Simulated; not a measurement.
# Ag8O4, r2SCAN: a self-consistent calculation at fixed positions

Program: an electronic-structure code (development build), plane waves with its own PAW datasets. The cell is a slab in vacuum. It was generated, and needn't be a real material.

## Input

Lengths are in Å, energies in eV and positions fractional. Keys for the starting density, mixing and convergence are left out.

```yaml
crystal:
  lattice:
    - [6.456162, 0.0, 0.0]
    - [3.175584, -5.65525, 0.0]
    - [0.0, 0.0, 20.97076528]
  atoms:
    - { symbol: Ag, position: [0.090111, 0.069926, 0.43433959] }
    - { symbol: Ag, position: [0.756094, 0.745805, 0.5620909] }
    - { symbol: Ag, position: [0.592408, 0.569067, 0.43580022] }
    - { symbol: Ag, position: [0.262871, 0.235971, 0.5626914] }
    - { symbol: Ag, position: [0.597508, 0.072959, 0.43713104] }
    - { symbol: Ag, position: [0.25632, 0.734568, 0.56348035] }
    - { symbol: Ag, position: [0.084527, 0.583742, 0.43659419] }
    - { symbol: Ag, position: [0.759482, 0.228954, 0.56334886] }
    - { symbol: O, position: [0.916939, 0.91822, 0.40532617] }
    - { symbol: O, position: [0.590644, 0.577213, 0.52771986] }
    - { symbol: O, position: [0.263995, 0.232661, 0.46821146] }
    - { symbol: O, position: [0.937876, 0.896006, 0.59467383] }
kpoints:
  mp_grid: { grid: [3, 3, 1], shift: [0.0, 0.5, 0.0] }
magnetization:
  spin_polarized: false
scf:
  occupations: { method: gaussian, width: 0.2674 }
  lower_state_search: "off"
hamiltonian:
  pseudopotentials: { kind: paw }
  xc: r2scan
efield:
  axis: 3
  dipole_correction: true
basis:
  ecutwfc: 500
```

## Result

- Free energy: -63093.3859 eV per cell, -5257.7822 eV per atom (its zero depends on the PAW datasets)
- Energy extrapolated to zero smearing: -63093.3839 eV per cell
- Valence electrons: 176
- k-points at the start of the run: 5
- Spin: not polarised

Electrons near each atom are the smooth valence density's integral over a sphere (radii in Å: Ag 1.40, O 0.95). The spheres may overlap, only waves up to 11 Å⁻¹ are summed, and the values aren't ionic charges.

| Atom | Electrons |
|---|---|
| Ag 1 | 18.35 |
| Ag 2 | 18.28 |
| Ag 3 | 18.10 |
| Ag 4 | 18.03 |
| Ag 5 | 18.38 |
| Ag 6 | 18.34 |
| Ag 7 | 18.16 |
| Ag 8 | 18.16 |
| O 9 | 5.74 |
| O 10 | 5.76 |
| O 11 | 5.76 |
| O 12 | 5.72 |

Long-wave Fourier components of the smooth valence density, as its integral over the cell times exp(-iG·r), in electrons:

| h k l | d, Å | Re | Im |
|---|---|---|---|
| 0 0 1 | 20.971 | -160 | -0.64 |
| 0 0 2 | 10.485 | 117 | 1.00 |
| 0 0 3 | 6.990 | -58.3 | -0.91 |
| 0 1 0 | 5.655 | 7.28 | 4.36 |
| 1 0 0 | 5.629 | 5.50 | 3.83 |
| 1 1 0 | 5.585 | 4.42 | 8.02 |
| 0 1 1 | 5.460 | -7.10 | -4.17 |
| 0 1 -1 | 5.460 | -3.76 | -2.35 |
| 1 0 1 | 5.437 | -4.48 | -4.16 |
| 1 0 -1 | 5.437 | -2.83 | -1.76 |
| 1 1 1 | 5.396 | -3.14 | -5.19 |
| 1 1 -1 | 5.396 | -3.20 | -7.20 |
| 0 0 4 | 5.243 | -2.99 | 0.36 |
| 0 1 2 | 4.977 | 3.74 | 2.09 |

This state isn't known to be the ground state.
